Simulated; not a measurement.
# Nb4P6, HSE06: a self-consistent calculation at fixed positions

Program: an electronic-structure code (development build), plane waves with its own PAW datasets. The cell is a known structure type with other elements put in, at an estimated volume. It was generated, and needn't be a real material.

## Input

Lengths are in Å, energies in eV and positions fractional. Keys for the starting density, mixing and convergence are left out.

```yaml
crystal:
  lattice:
    - [5.980144, 0.0, 0.0]
    - [0.0, 3.157898, 0.0]
    - [-1.962412, 0.0, 8.243733]
  atoms:
    - { symbol: Nb, position: [0.1138, 0.25, 0.6369] }
    - { symbol: Nb, position: [0.8862, 0.75, 0.3631] }
    - { symbol: P, position: [0.9733, 0.25, 0.1564] }
    - { symbol: P, position: [0.0267, 0.75, 0.8436] }
    - { symbol: P, position: [0.7279, 0.25, 0.5144] }
    - { symbol: P, position: [0.2721, 0.75, 0.4856] }
    - { symbol: Nb, position: [0.3147, 0.25, 0.0036] }
    - { symbol: Nb, position: [0.6853, 0.75, 0.9964] }
    - { symbol: P, position: [0.5211, 0.25, 0.7967] }
    - { symbol: P, position: [0.4789, 0.75, 0.2033] }
kpoints:
  mp_grid: { grid: [2, 4, 1], shift: [0, 0, 0] }
magnetization:
  spin_polarized: false
scf:
  occupations: { method: fermi_dirac }
hamiltonian:
  pseudopotentials: { kind: paw }
  xc: hse06
basis:
  ecutwfc: 420
```

## Result

The hybrid ran on the mesh above. Its free energy and density were then corrected to a 3×6×3 mesh, by adding the change that a PBE run showed between the two meshes.

- Free energy: -22756.1753 eV per cell, -2275.6175 eV per atom (its zero depends on the PAW datasets)
- Valence electrons: 82
- k-points at the start of the run: 6
- Spin: not polarised

Electrons near each atom are the smooth valence density's integral over a sphere (radii in Å: Nb 1.40, P 1.39). The spheres may overlap, only waves up to 11 Å⁻¹ are summed, and the values aren't ionic charges.

| Atom | Electrons |
|---|---|
| Nb 1 | 11.96 |
| Nb 2 | 11.96 |
| P 3 | 4.88 |
| P 4 | 4.88 |
| P 5 | 4.91 |
| P 6 | 4.91 |
| Nb 7 | 11.97 |
| Nb 8 | 11.97 |
| P 9 | 5.05 |
| P 10 | 5.05 |

Long-wave Fourier components of the smooth valence density, as its integral over the cell times exp(-iG·r), in electrons:

| h k l | d, Å | Re | Im |
|---|---|---|---|
| 0 0 1 | 8.244 | 6.88 | 0.00 |
| 1 0 0 | 5.818 | 6.59 | 0.00 |
| 1 0 -1 | 5.376 | -25.0 | 0.00 |
| 1 0 1 | 4.306 | -5.93 | 0.00 |
| 0 0 2 | 4.122 | 14.0 | 0.00 |
| 1 0 -2 | 3.804 | 3.38 | 0.00 |
| 1 0 2 | 3.047 | -14.4 | 0.00 |
| 2 0 -1 | 2.967 | -16.3 | 0.00 |
| 0 1 1 | 2.949 | 10.4 | 0.00 |
| 0 1 -1 | 2.949 | -10.4 | 0.00 |
| 2 0 0 | 2.909 | -4.10 | 0.00 |
| 1 1 0 | 2.775 | -15.7 | 0.00 |
| 1 -1 0 | 2.775 | 15.7 | 0.00 |
| 0 0 3 | 2.748 | 14.5 | 0.00 |

This state isn't known to be the ground state.
